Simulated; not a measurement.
# Ca12H12Br12, r2SCAN: a self-consistent calculation at fixed positions

Program: an electronic-structure code (development build), plane waves with its own PAW datasets. The cell is a slab in vacuum. It was generated, and needn't be a real material.

## Input

Lengths are in Å, energies in eV and positions fractional. Keys for the starting density, mixing and convergence are left out.

```yaml
crystal:
  lattice:
    - [3.802426, 0.0, 0.0]
    - [-0.177984, -7.851474, 0.0]
    - [0.0, 0.0, 37.02940107]
  atoms:
    - { symbol: Ca, position: [0.470883, 0.134941, 0.2327856] }
    - { symbol: Ca, position: [0.489841, 0.15688, 0.32940841] }
    - { symbol: Ca, position: [0.482856, 0.177887, 0.42851137] }
    - { symbol: Ca, position: [0.511661, 0.164366, 0.52907064] }
    - { symbol: Ca, position: [0.523195, 0.158666, 0.62195498] }
    - { symbol: Ca, position: [0.532759, 0.187808, 0.72055948] }
    - { symbol: Ca, position: [0.013343, 0.867817, 0.27953865] }
    - { symbol: Ca, position: [0.002749, 0.856981, 0.37982612] }
    - { symbol: Ca, position: [0.998741, 0.883502, 0.47513069] }
    - { symbol: Ca, position: [0.006527, 0.905501, 0.57354067] }
    - { symbol: Ca, position: [0.009322, 0.924606, 0.67054644] }
    - { symbol: Ca, position: [0.029699, 0.906135, 0.77045267] }
    - { symbol: H, position: [0.01043, 0.996049, 0.22954733] }
    - { symbol: H, position: [0.001954, 0.003426, 0.33067454] }
    - { symbol: H, position: [0.005464, 0.0273, 0.42731124] }
    - { symbol: H, position: [0.033178, 0.040322, 0.52723137] }
    - { symbol: H, position: [0.007165, 0.042207, 0.62197148] }
    - { symbol: H, position: [0.979523, 0.05645, 0.72134191] }
    - { symbol: H, position: [0.505592, 0.009147, 0.27924427] }
    - { symbol: H, position: [0.529102, 0.031549, 0.37656179] }
    - { symbol: H, position: [0.530078, 0.039456, 0.47769942] }
    - { symbol: H, position: [0.533793, 0.049968, 0.57404781] }
    - { symbol: H, position: [0.501841, 0.054588, 0.67219293] }
    - { symbol: H, position: [0.536605, 0.054721, 0.77002716] }
    - { symbol: Br, position: [0.509066, 0.663394, 0.23671946] }
    - { symbol: Br, position: [0.461458, 0.684359, 0.32994074] }
    - { symbol: Br, position: [0.520207, 0.691234, 0.42503515] }
    - { symbol: Br, position: [0.525145, 0.71198, 0.5235971] }
    - { symbol: Br, position: [0.546222, 0.701596, 0.62507949] }
    - { symbol: Br, position: [0.518978, 0.730941, 0.72064545] }
    - { symbol: Br, position: [0.98868, 0.339222, 0.28271353] }
    - { symbol: Br, position: [0.994518, 0.342463, 0.37955605] }
    - { symbol: Br, position: [0.962552, 0.35887, 0.47675026] }
    - { symbol: Br, position: [0.015604, 0.371139, 0.57245777] }
    - { symbol: Br, position: [0.02826, 0.387189, 0.67442994] }
    - { symbol: Br, position: [0.026988, 0.391606, 0.7651971] }
kpoints:
  mp_grid: { grid: [5, 3, 1], shift: [0.0, 0.0, 0.0] }
magnetization:
  spin_polarized: false
scf:
  occupations: { method: methfessel_paxton, width: 0.1847 }
  lower_state_search: "off"
hamiltonian:
  pseudopotentials: { kind: paw }
  xc: r2scan
efield:
  axis: 3
  dipole_correction: true
  amplitude: 0.158
basis:
  ecutwfc: 500
```

## Result

- Free energy: -55613.3032 eV per cell, -1544.8140 eV per atom (its zero depends on the PAW datasets)
- Energy extrapolated to zero smearing: -55613.3032 eV per cell
- Valence electrons: 216
- k-points at the start of the run: 8
- Spin: not polarised

Electrons near each atom are the smooth valence density's integral over a sphere (radii in Å: Ca 1.40, H 0.66, Br 1.40). The spheres may overlap, only waves up to 11 Å⁻¹ are summed, and the values aren't ionic charges.

| Atom | Electrons |
|---|---|
| Ca 1 | 8.46 |
| Ca 2 | 8.53 |
| Ca 3 | 8.51 |
| Ca 4 | 8.61 |
| Ca 5 | 8.59 |
| Ca 6 | 8.56 |
| Ca 7 | 8.52 |
| Ca 8 | 8.51 |
| Ca 9 | 8.50 |
| Ca 10 | 8.55 |
| Ca 11 | 8.56 |
| Ca 12 | 8.38 |
| H 13 | 0.70 |
| H 14 | 0.72 |
| H 15 | 0.72 |
| H 16 | 0.75 |
| H 17 | 0.77 |
| H 18 | 0.73 |
| H 19 | 0.74 |
| H 20 | 0.72 |
| H 21 | 0.72 |
| H 22 | 0.78 |
| H 23 | 0.76 |
| H 24 | 0.69 |
| Br 25 | 6.12 |
| Br 26 | 6.17 |
| Br 27 | 6.19 |
| Br 28 | 6.16 |
| Br 29 | 6.12 |
| Br 30 | 6.14 |
| Br 31 | 6.14 |
| Br 32 | 6.18 |
| Br 33 | 6.16 |
| Br 34 | 6.14 |
| Br 35 | 6.12 |
| Br 36 | 6.12 |

Long-wave Fourier components of the smooth valence density, as the integral over the cell of the density times exp(-iG·r), in electrons:

| h k l | d, Å | Re | Im |
|---|---|---|---|
| 0 0 1 | 37.029 | -113 | 0.60 |
| 0 0 2 | 18.515 | -30.4 | 0.44 |
| 0 0 3 | 12.343 | 27.7 | -0.41 |
| 0 0 4 | 9.257 | 26.1 | -0.79 |
| 0 1 0 | 7.851 | 42.9 | -7.28 |
| 0 1 1 | 7.681 | -19.5 | 5.95 |
| 0 1 -1 | 7.681 | -25.6 | 2.86 |
| 0 0 5 | 7.406 | -5.73 | 0.41 |
| 0 1 2 | 7.228 | -8.78 | -2.65 |
| 0 1 -2 | 7.228 | -2.28 | 3.21 |
| 0 1 3 | 6.625 | 5.00 | 2.07 |
| 0 1 -3 | 6.625 | 4.54 | -4.34 |
| 0 0 6 | 6.172 | -21.6 | -0.21 |
| 0 1 4 | 5.988 | 6.28 | -2.47 |

This state isn't known to be the ground state.
